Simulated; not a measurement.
# F6ReK2, PBE: a self-consistent calculation at fixed positions

Program: an electronic-structure code (development build), plane waves with its own PAW datasets. The cell is a slab in vacuum. It was generated, and needn't be a real material.

## Input

Lengths are in Å, energies in eV and positions fractional. Keys for the starting density, mixing and convergence are left out.

```yaml
crystal:
  lattice:
    - [4.547291, 0.0, 0.0]
    - [-0.002805, -5.858885, 0.0]
    - [0.0, 0.0, 12.452771]
  atoms:
    - { symbol: F, position: [0.763233, 0.619671, 0.029848] }
    - { symbol: F, position: [0.772596, 0.879038, 0.229995] }
    - { symbol: F, position: [0.748796, 0.122276, 0.026621] }
    - { symbol: F, position: [0.224285, 0.117327, 0.162665] }
    - { symbol: F, position: [0.241061, 0.630333, 0.169263] }
    - { symbol: F, position: [0.221401, 0.375255, 0.368901] }
    - { symbol: Re, position: [0.00251, 0.874678, 0.100559] }
    - { symbol: K, position: [0.298082, 0.881764, 0.370405] }
    - { symbol: K, position: [0.720856, 0.371931, 0.231453] }
kpoints:
  mp_grid: { grid: [4, 3, 1], shift: [0.0, 0.0, 0.0] }
magnetization:
  spin_polarized: false
scf:
  occupations: { method: fermi_dirac }
  lower_state_search: "off"
hamiltonian:
  pseudopotentials: { kind: paw }
  xc: pbe
basis:
  ecutwfc: 420
```

## Result

- Free energy: -18795.2276 eV per cell, -2088.3586 eV per atom (its zero depends on the PAW datasets)
- Energy extrapolated to zero smearing: -18795.0579 eV per cell
- Valence electrons: 75
- k-points at the start of the run: 7
- Spin: not polarised

Electrons near each atom are the smooth valence density's integral over a sphere (radii in Å: F 0.96, Re 1.40, K 1.40). The spheres may overlap, only waves up to 11 Å⁻¹ are summed, and the values aren't ionic charges.

| Atom | Electrons |
|---|---|
| F 1 | 6.63 |
| F 2 | 6.72 |
| F 3 | 6.63 |
| F 4 | 6.72 |
| F 5 | 6.69 |
| F 6 | 6.64 |
| Re 7 | 13.77 |
| K 8 | 7.79 |
| K 9 | 7.82 |

Long-wave Fourier components of the smooth valence density, as the integral over the cell of the density times exp(-iG·r), in electrons:

| h k l | d, Å | Re | Im |
|---|---|---|---|
| 0 0 1 | 12.453 | 23.5 | -49.5 |
| 0 0 2 | 6.226 | -5.06 | -17.2 |
| 0 1 0 | 5.859 | 8.90 | 8.10 |
| 0 1 1 | 5.301 | 11.5 | 1.55 |
| 0 1 -1 | 5.301 | 1.95 | 11.7 |
| 1 0 0 | 4.547 | 11.6 | 0.00 |
| 1 0 1 | 4.271 | 4.70 | 9.51 |
| 1 0 -1 | 4.271 | 15.5 | 22.8 |
| 0 1 2 | 4.267 | 9.97 | -5.46 |
| 0 1 -2 | 4.267 | -5.39 | 9.27 |
| 0 0 3 | 4.151 | 0.36 | -12.6 |
| 1 0 2 | 3.672 | 11.1 | -4.56 |
| 1 0 -2 | 3.672 | -5.33 | 17.5 |
| 1 -1 0 | 3.593 | 5.83 | -5.89 |

This state isn't known to be the ground state.
